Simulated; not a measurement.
# SmIn3, PBE: a self-consistent calculation at fixed positions

Program: an electronic-structure code (development build), plane waves with its own PAW datasets. The cell is a known structure type with other elements put in, then strained and with its atoms displaced. It was generated, and needn't be a real material.

## Input

Lengths are in Å, energies in eV and positions fractional. Keys for the starting density, mixing and convergence are left out.

```yaml
crystal:
  lattice:
    - [4.78107, 0.047552, -0.118393]
    - [0.047552, 4.430771, 0.014971]
    - [-0.118393, 0.014971, 4.734915]
  atoms:
    - { symbol: Sm, position: [0.043568, 0.991082, 0.923908] }
    - { symbol: In, position: [0.059132, 0.467257, 0.457892] }
    - { symbol: In, position: [0.518163, 0.007391, 0.446276] }
    - { symbol: In, position: [0.488339, 0.439295, 0.952622] }
kpoints:
  mp_grid: { grid: [4, 4, 4], shift: [0.0, 0.5, 0.5] }
magnetization:
  spin_polarized: false
scf:
  occupations: { method: fermi_dirac }
  lower_state_search: "off"
hamiltonian:
  pseudopotentials: { kind: paw }
  xc: pbe
basis:
  ecutwfc: 420
```

## Result

- Free energy: -25034.8844 eV per cell, -6258.7211 eV per atom (its zero depends on the PAW datasets)
- Energy extrapolated to zero smearing: -25034.5068 eV per cell
- Valence electrons: 55
- k-points at the start of the run: 32
- Spin: not polarised

Electrons near each atom are the smooth valence density's integral over a sphere (radii in Å: Sm 1.40, In 1.40). The spheres may overlap, only waves up to 11 Å⁻¹ are summed, and the values aren't ionic charges.

| Atom | Electrons |
|---|---|
| Sm 1 | 13.78 |
| In 2 | 11.52 |
| In 3 | 11.49 |
| In 4 | 11.53 |

Long-wave Fourier components of the smooth valence density, as its integral over the cell times exp(-iG·r), in electrons:

| h k l | d, Å | Re | Im |
|---|---|---|---|
| 1 0 0 | 4.776 | 0.90 | -6.58 |
| 0 0 1 | 4.730 | 1.04 | 2.53 |
| 0 1 0 | 4.430 | 2.67 | -5.50 |
| 1 0 -1 | 3.448 | -0.34 | -3.50 |
| 1 1 0 | 3.282 | 0.34 | 4.15 |
| 1 0 1 | 3.280 | 1.39 | 1.60 |
| 0 1 1 | 3.245 | 1.14 | 0.96 |
| 0 1 -1 | 3.222 | 0.92 | -1.93 |
| 1 -1 0 | 3.215 | 1.60 | -0.49 |
| 1 1 -1 | 2.734 | 25.1 | -10.1 |
| 1 -1 -1 | 2.708 | 21.8 | -17.3 |
| 1 1 1 | 2.661 | 25.5 | 8.38 |
| 1 -1 1 | 2.612 | 26.5 | 0.75 |
| 2 0 0 | 2.388 | 21.8 | -8.03 |

This state isn't known to be the ground state.
